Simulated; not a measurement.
# S4N4C4Ca2, RPBE: a self-consistent calculation at fixed positions

Program: an electronic-structure code (development build), plane waves with its own PAW datasets. The cell is strained, with displaced atoms. It was generated, and needn't be a real material.

## Input

Lengths are in Å, energies in eV and positions fractional. Keys for the starting density, mixing and convergence are left out.

```yaml
crystal:
  lattice:
    - [4.897994, 3.305626, -0.119278]
    - [4.756291, -3.093492, -0.247935]
    - [0.413627, -0.15515, -7.831924]
  atoms:
    - { symbol: S, position: [0.738237, 0.863911, 0.323917] }
    - { symbol: S, position: [0.139358, 0.260269, 0.172772] }
    - { symbol: S, position: [0.268732, 0.138975, 0.673295] }
    - { symbol: S, position: [0.859103, 0.733229, 0.825063] }
    - { symbol: "N", position: [0.766856, 0.342072, 0.547892] }
    - { symbol: "N", position: [0.660099, 0.224127, 0.951161] }
    - { symbol: "N", position: [0.22861, 0.655273, 0.451208] }
    - { symbol: "N", position: [0.33732, 0.772417, 0.051609] }
    - { symbol: C, position: [0.976194, 0.259635, 0.599169] }
    - { symbol: C, position: [0.743345, 0.020157, 0.89889] }
    - { symbol: C, position: [0.02636, 0.745157, 0.39818] }
    - { symbol: C, position: [0.256069, 0.976475, 0.097773] }
    - { symbol: Ca, position: [0.588263, 0.410483, 0.250053] }
    - { symbol: Ca, position: [0.406256, 0.596034, 0.748061] }
kpoints:
  mp_grid: { grid: [4, 4, 3], shift: [0.0, 0.0, 0.5] }
magnetization:
  spin_polarized: false
scf:
  occupations: { method: gaussian, width: 0.1037 }
  lower_state_search: "off"
hamiltonian:
  pseudopotentials: { kind: paw }
  xc: rpbe
basis:
  ecutwfc: 420
```

## Result

- Free energy: -9821.1365 eV per cell, -701.5098 eV per atom (its zero depends on the PAW datasets)
- Energy extrapolated to zero smearing: -9821.1365 eV per cell
- Valence electrons: 80
- k-points at the start of the run: 26
- Spin: not polarised

Electrons near each atom are the smooth valence density's integral over a sphere (radii in Å: S 1.32, N 1.02, C 1.06, Ca 1.40). The spheres may overlap, only waves up to 11 Å⁻¹ are summed, and the values aren't ionic charges.

| Atom | Electrons |
|---|---|
| S 1 | 5.62 |
| S 2 | 5.68 |
| S 3 | 5.58 |
| S 4 | 5.65 |
| N 5 | 5.25 |
| N 6 | 5.36 |
| N 7 | 5.33 |
| N 8 | 5.41 |
| C 9 | 4.59 |
| C 10 | 4.82 |
| C 11 | 4.74 |
| C 12 | 4.91 |
| Ca 13 | 8.35 |
| Ca 14 | 8.34 |

Long-wave Fourier components of the smooth valence density, as the integral over the cell of the density times exp(-iG·r), in electrons:

| h k l | d, Å | Re | Im |
|---|---|---|---|
| 0 0 1 | 7.805 | -0.04 | -0.11 |
| 1 0 0 | 5.441 | -5.68 | -0.25 |
| 0 1 0 | 5.210 | -5.25 | 0.24 |
| 1 1 0 | 4.807 | 15.2 | 0.27 |
| 0 1 1 | 4.514 | 6.91 | 0.05 |
| 1 0 1 | 4.497 | -6.54 | -0.07 |
| 1 0 -1 | 4.431 | -7.93 | 0.13 |
| 1 1 1 | 4.272 | -0.06 | -0.57 |
| 0 1 -1 | 4.173 | 8.67 | 0.08 |
| 1 1 -1 | 3.934 | -0.34 | 0.23 |
| 0 0 2 | 3.903 | -5.25 | -0.30 |
| 0 1 2 | 3.259 | -4.68 | -0.35 |
| 1 -1 0 | 3.195 | -1.62 | 0.04 |
| 1 0 2 | 3.195 | -4.77 | 0.26 |

This state isn't known to be the ground state.
